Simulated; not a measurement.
# Cu6P2S8, a composed functional: a self-consistent calculation at fixed positions

Program: an electronic-structure code (development build), plane waves with its own PAW datasets. The cell is strained, with displaced atoms. It was generated, and needn't be a real material.

## Input

Lengths are in Å, energies in eV and positions fractional. Keys for the starting density, mixing and convergence are left out.

```yaml
crystal:
  lattice:
    - [7.392357, 0.017632, -0.000151]
    - [0.015348, 6.423904, 0.000462]
    - [-0.000126, 0.000442, 6.164972]
  atoms:
    - { symbol: Cu, position: [0.747814, 0.158833, 0.093045] }
    - { symbol: Cu, position: [0.749448, 0.812413, 0.575003] }
    - { symbol: Cu, position: [0.25019, 0.183759, 0.103271] }
    - { symbol: Cu, position: [0.248627, 0.82253, 0.570298] }
    - { symbol: P, position: [0.017187, 0.314714, 0.600349] }
    - { symbol: P, position: [0.495595, 0.666732, 0.113759] }
    - { symbol: Cu, position: [0.004625, 0.658765, 0.090864] }
    - { symbol: Cu, position: [0.505506, 0.355423, 0.609508] }
    - { symbol: S, position: [0.994485, 0.323539, 0.263683] }
    - { symbol: S, position: [0.504009, 0.683982, 0.754884] }
    - { symbol: S, position: [0.993751, 0.62669, 0.712493] }
    - { symbol: S, position: [0.48767, 0.376106, 0.219536] }
    - { symbol: S, position: [0.734805, 0.81879, 0.228248] }
    - { symbol: S, position: [0.764312, 0.172897, 0.728786] }
    - { symbol: S, position: [0.266722, 0.844675, 0.196683] }
    - { symbol: S, position: [0.226346, 0.174566, 0.699825] }
kpoints:
  mp_grid: { grid: [3, 3, 3], shift: [0.5, 0.5, 0.0] }
magnetization:
  spin_polarized: false
scf:
  occupations: { method: fermi_dirac }
  lower_state_search: "off"
hamiltonian:
  pseudopotentials: { kind: paw }
  xc: { exchange: r2scan, correlation: pbe }
basis:
  ecutwfc: 500
```

## Result

- Free energy: -48554.0635 eV per cell, -3034.6290 eV per atom (its zero depends on the PAW datasets)
- Energy extrapolated to zero smearing: -48554.0633 eV per cell
- Valence electrons: 172
- k-points at the start of the run: 14
- Spin: not polarised

Electrons near each atom are the smooth valence density's integral over a sphere (radii in Å: Cu 1.40, P 1.39, S 1.32). The spheres may overlap, only waves up to 11 Å⁻¹ are summed, and the values aren't ionic charges.

| Atom | Electrons |
|---|---|
| Cu 1 | 18.62 |
| Cu 2 | 18.78 |
| Cu 3 | 18.69 |
| Cu 4 | 18.53 |
| P 5 | 5.50 |
| P 6 | 5.31 |
| Cu 7 | 18.54 |
| Cu 8 | 18.53 |
| S 9 | 5.59 |
| S 10 | 5.51 |
| S 11 | 5.54 |
| S 12 | 5.67 |
| S 13 | 5.61 |
| S 14 | 5.47 |
| S 15 | 5.58 |
| S 16 | 5.75 |

Long-wave Fourier components of the smooth valence density, as the integral over the cell of the density times exp(-iG·r), in electrons:

| h k l | d, Å | Re | Im |
|---|---|---|---|
| 1 0 0 | 7.392 | 0.03 | -0.24 |
| 0 1 0 | 6.424 | 5.55 | 1.93 |
| 0 0 1 | 6.165 | -2.29 | -3.36 |
| 1 1 0 | 4.860 | -0.33 | 19.7 |
| 1 -1 0 | 4.837 | 3.06 | -17.9 |
| 1 0 -1 | 4.735 | 21.6 | 14.2 |
| 1 0 1 | 4.734 | 17.0 | -14.2 |
| 0 1 1 | 4.448 | -9.21 | -26.9 |
| 0 1 -1 | 4.448 | 11.4 | -18.2 |
| 1 1 1 | 3.817 | -10.5 | 15.0 |
| 1 1 -1 | 3.817 | -11.8 | -4.45 |
| 1 -1 -1 | 3.806 | -14.9 | -5.95 |
| 1 -1 1 | 3.805 | -11.5 | 8.59 |
| 2 0 0 | 3.696 | -26.9 | -2.66 |

This state isn't known to be the ground state.
